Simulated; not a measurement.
# O12Rb4Na8B4, r2SCAN: a self-consistent calculation at fixed positions

Program: an electronic-structure code (development build), plane waves with its own PAW datasets. The cell is strained, with displaced atoms. It was generated, and needn't be a real material.

## Input

Lengths are in Å, energies in eV and positions fractional. Keys for the starting density, mixing and convergence are left out.

```yaml
crystal:
  lattice:
    - [6.47405, 0.077593, 0.028539]
    - [0.097683, 5.95278, 5.63902]
    - [-0.046041, -5.707104, 5.387544]
  atoms:
    - { symbol: O, position: [0.247447, 0.299511, 0.340147] }
    - { symbol: O, position: [0.232151, 0.803735, 0.849234] }
    - { symbol: O, position: [0.240004, 0.603679, 0.04881] }
    - { symbol: O, position: [0.249077, 0.072742, 0.571849] }
    - { symbol: O, position: [0.776185, 0.170688, 0.152153] }
    - { symbol: O, position: [0.767482, 0.692996, 0.665047] }
    - { symbol: O, position: [0.753946, 0.910352, 0.467521] }
    - { symbol: O, position: [0.750429, 0.420173, 0.923752] }
    - { symbol: Rb, position: [0.763545, 0.810941, 0.074716] }
    - { symbol: Rb, position: [0.754406, 0.323313, 0.5931] }
    - { symbol: Rb, position: [0.24942, 0.689863, 0.422634] }
    - { symbol: Rb, position: [0.244697, 0.180662, 0.922364] }
    - { symbol: O, position: [0.255723, 0.884012, 0.125167] }
    - { symbol: O, position: [0.242721, 0.382431, 0.644834] }
    - { symbol: O, position: [0.746821, 0.592781, 0.36165] }
    - { symbol: O, position: [0.774041, 0.112174, 0.8557] }
    - { symbol: Na, position: [0.516139, 0.075813, 0.304677] }
    - { symbol: Na, position: [0.45827, 0.550322, 0.824806] }
    - { symbol: Na, position: [0.00257, 0.083214, 0.317143] }
    - { symbol: Na, position: [0.029286, 0.549925, 0.800809] }
    - { symbol: Na, position: [0.965656, 0.451815, 0.20555] }
    - { symbol: Na, position: [0.977374, 0.938866, 0.687795] }
    - { symbol: Na, position: [0.51243, 0.436074, 0.18117] }
    - { symbol: Na, position: [0.532712, 0.93854, 0.683232] }
    - { symbol: B, position: [0.267906, 0.771208, 0.006106] }
    - { symbol: B, position: [0.254617, 0.284302, 0.509576] }
    - { symbol: B, position: [0.744786, 0.748061, 0.467146] }
    - { symbol: B, position: [0.758253, 0.257592, 0.98846] }
kpoints:
  mp_grid: { grid: [3, 3, 3], shift: [0.0, 0.5, 0.5] }
magnetization:
  spin_polarized: false
scf:
  occupations: { method: methfessel_paxton, width: 0.0871 }
  lower_state_search: "off"
hamiltonian:
  pseudopotentials: { kind: paw }
  xc: r2scan
basis:
  ecutwfc: 500
```

## Result

- Free energy: -32492.5200 eV per cell, -1160.4471 eV per atom (its zero depends on the PAW datasets)
- Energy extrapolated to zero smearing: -32492.5200 eV per cell
- Valence electrons: 192
- k-points at the start of the run: 14
- Spin: not polarised

Electrons near each atom are the smooth valence density's integral over a sphere (radii in Å: O 0.95, Rb 1.40, Na 1.40, B 1.15). The spheres may overlap, only waves up to 11 Å⁻¹ are summed, and the values aren't ionic charges.

| Atom | Electrons |
|---|---|
| O 1 | 5.88 |
| O 2 | 5.94 |
| O 3 | 5.82 |
| O 4 | 5.60 |
| O 5 | 5.75 |
| O 6 | 5.67 |
| O 7 | 5.90 |
| O 8 | 5.78 |
| Rb 9 | 7.47 |
| Rb 10 | 7.50 |
| Rb 11 | 7.47 |
| Rb 12 | 7.48 |
| O 13 | 5.94 |
| O 14 | 5.93 |
| O 15 | 5.76 |
| O 16 | 5.72 |
| Na 17 | 8.34 |
| Na 18 | 8.43 |
| Na 19 | 8.45 |
| Na 20 | 8.46 |
| Na 21 | 8.40 |
| Na 22 | 8.50 |
| Na 23 | 8.33 |
| Na 24 | 8.43 |
| B 25 | 6.01 |
| B 26 | 4.89 |
| B 27 | 4.40 |
| B 28 | 4.07 |

Long-wave Fourier components of the smooth valence density, as its integral over the cell times exp(-iG·r), in electrons:

| h k l | d, Å | Re | Im |
|---|---|---|---|
| 0 1 0 | 8.185 | -0.82 | -0.73 |
| 0 0 1 | 7.836 | 0.73 | 3.39 |
| 1 0 0 | 6.472 | 4.73 | 2.00 |
| 0 1 -1 | 5.824 | -2.02 | 1.03 |
| 0 1 1 | 5.509 | -25.7 | 1.97 |
| 1 1 0 | 5.135 | 2.32 | 2.54 |
| 1 -1 0 | 5.021 | -1.22 | 2.67 |
| 1 0 -1 | 5.016 | -3.23 | -4.87 |
| 1 0 1 | 4.965 | 1.19 | -1.12 |
| 1 1 -1 | 4.382 | 24.0 | -0.04 |
| 1 -1 1 | 4.279 | -18.1 | 0.17 |
| 1 1 1 | 4.213 | 19.4 | -0.50 |
| 1 -1 -1 | 4.178 | -16.2 | -2.09 |
| 0 2 0 | 4.093 | 18.8 | -1.24 |

This state isn't known to be the ground state.
